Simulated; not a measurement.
# Pt, a composed functional: a self-consistent calculation at fixed positions

Program: an electronic-structure code (development build), plane waves with its own PAW datasets. The cell is a known structure type with other elements put in, at an estimated volume. It was generated, and needn't be a real material.

## Input

Lengths are in Å, energies in eV and positions fractional. Keys for the starting density, mixing and convergence are left out.

```yaml
crystal:
  lattice:
    - [-1.579488, 1.579488, 1.579488]
    - [1.579488, -1.579488, 1.579488]
    - [1.579488, 1.579488, -1.579488]
  atoms:
    - { symbol: Pt, position: [0.0, 0.0, 0.0] }
kpoints:
  mp_grid: { grid: [8, 8, 8], shift: [0.0, 0.0, 0.0] }
magnetization:
  spin_polarized: false
scf:
  occupations: { method: fermi_dirac }
  lower_state_search: "off"
hamiltonian:
  pseudopotentials: { kind: paw }
  xc:
    exchange: { pbe: { weight: 1.0, kappa: 1.114, mu: 0.2537 } }
    correlation: pbesol
basis:
  ecutwfc: 420
```

## Result

- Free energy: -12601.0838 eV per cell, -12601.0838 eV per atom (its zero depends on the PAW datasets)
- Energy extrapolated to zero smearing: -12601.0580 eV per cell
- Valence electrons: 18
- k-points at the start of the run: 29
- Spin: not polarised

Electrons near each atom are the smooth valence density's integral over a sphere (radii in Å: Pt 1.40). The spheres may overlap, only waves up to 11 Å⁻¹ are summed, and the values aren't ionic charges.

| Atom | Electrons |
|---|---|
| Pt 1 | 17.02 |

Long-wave Fourier components of the smooth valence density, as its integral over the cell times exp(-iG·r), in electrons:

| h k l | d, Å | Re | Im |
|---|---|---|---|
| 0 0 1 | 2.234 | 7.63 | 0.00 |
| 0 1 0 | 2.234 | 7.63 | 0.00 |
| 0 1 -1 | 2.234 | 7.63 | 0.00 |
| 1 0 0 | 2.234 | 7.63 | 0.00 |
| 1 0 -1 | 2.234 | 7.63 | 0.00 |
| 1 -1 0 | 2.234 | 7.63 | 0.00 |
| 1 1 -1 | 1.579 | 3.90 | 0.00 |
| 1 -1 1 | 1.579 | 3.90 | 0.00 |
| 1 -1 -1 | 1.579 | 3.90 | 0.00 |
| 0 1 1 | 1.290 | 2.00 | 0.00 |
| 0 1 -2 | 1.290 | 2.00 | 0.00 |
| 0 2 -1 | 1.290 | 2.00 | 0.00 |
| 1 0 1 | 1.290 | 2.00 | 0.00 |
| 1 0 -2 | 1.290 | 2.00 | 0.00 |

This state isn't known to be the ground state.
